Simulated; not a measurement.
# SeTh, r2SCAN: a self-consistent calculation at fixed positions

Program: an electronic-structure code (development build), plane waves with its own PAW datasets. The cell is strained, with displaced atoms. It was generated, and needn't be a real material.

## Input

Lengths are in Å, energies in eV and positions fractional. Keys for the starting density, mixing and convergence are left out.

```yaml
crystal:
  lattice:
    - [0.046004, 2.892038, 2.892615]
    - [2.963292, 0.007296, 2.931322]
    - [2.971435, 2.938889, -0.000847]
  atoms:
    - { symbol: Se, position: [0.512958, 0.576909, 0.45304] }
    - { symbol: Th, position: [0.965379, 0.072845, 0.987279] }
kpoints:
  mp_grid: { grid: [5, 5, 5], shift: [0.5, 0.0, 0.0] }
magnetization:
  spin_polarized: false
scf:
  occupations: { method: fermi_dirac, width: 0.0212 }
  lower_state_search: "off"
hamiltonian:
  pseudopotentials: { kind: paw }
  xc: r2scan
basis:
  ecutwfc: 500
```

## Result

- Free energy: -18725.8982 eV per cell, -9362.9491 eV per atom (its zero depends on the PAW datasets)
- Energy extrapolated to zero smearing: -18725.8970 eV per cell
- Valence electrons: 28
- k-points at the start of the run: 63
- Spin: not polarised

Electrons near each atom are the smooth valence density's integral over a sphere (radii in Å: Se 1.40, Th 1.40). The spheres may overlap, only waves up to 11 Å⁻¹ are summed, and the values aren't ionic charges.

| Atom | Electrons |
|---|---|
| Se 1 | 15.43 |
| Th 2 | 8.64 |

Long-wave Fourier components of the smooth valence density, as the integral over the cell of the density times exp(-iG·r), in electrons:

| h k l | d, Å | Re | Im |
|---|---|---|---|
| 0 0 1 | 3.396 | -6.47 | -3.06 |
| 1 1 1 | 3.394 | -6.60 | 2.38 |
| 0 1 0 | 3.384 | -6.12 | 3.35 |
| 1 0 0 | 3.324 | -7.10 | 1.96 |
| 0 1 1 | 2.944 | 14.0 | -3.36 |
| 1 1 0 | 2.912 | 12.5 | -6.55 |
| 1 0 1 | 2.911 | 13.8 | 3.30 |
| 1 1 2 | 2.090 | 9.43 | 0.11 |
| 1 2 1 | 2.084 | 6.96 | -6.29 |
| 0 1 -1 | 2.073 | 6.81 | -6.32 |
| 1 0 -1 | 2.057 | 8.64 | -2.80 |
| 1 -1 0 | 2.051 | 8.30 | 3.87 |
| 2 1 1 | 2.045 | 8.64 | -2.69 |
| 1 2 2 | 1.785 | -5.73 | 2.82 |

This state isn't known to be the ground state.
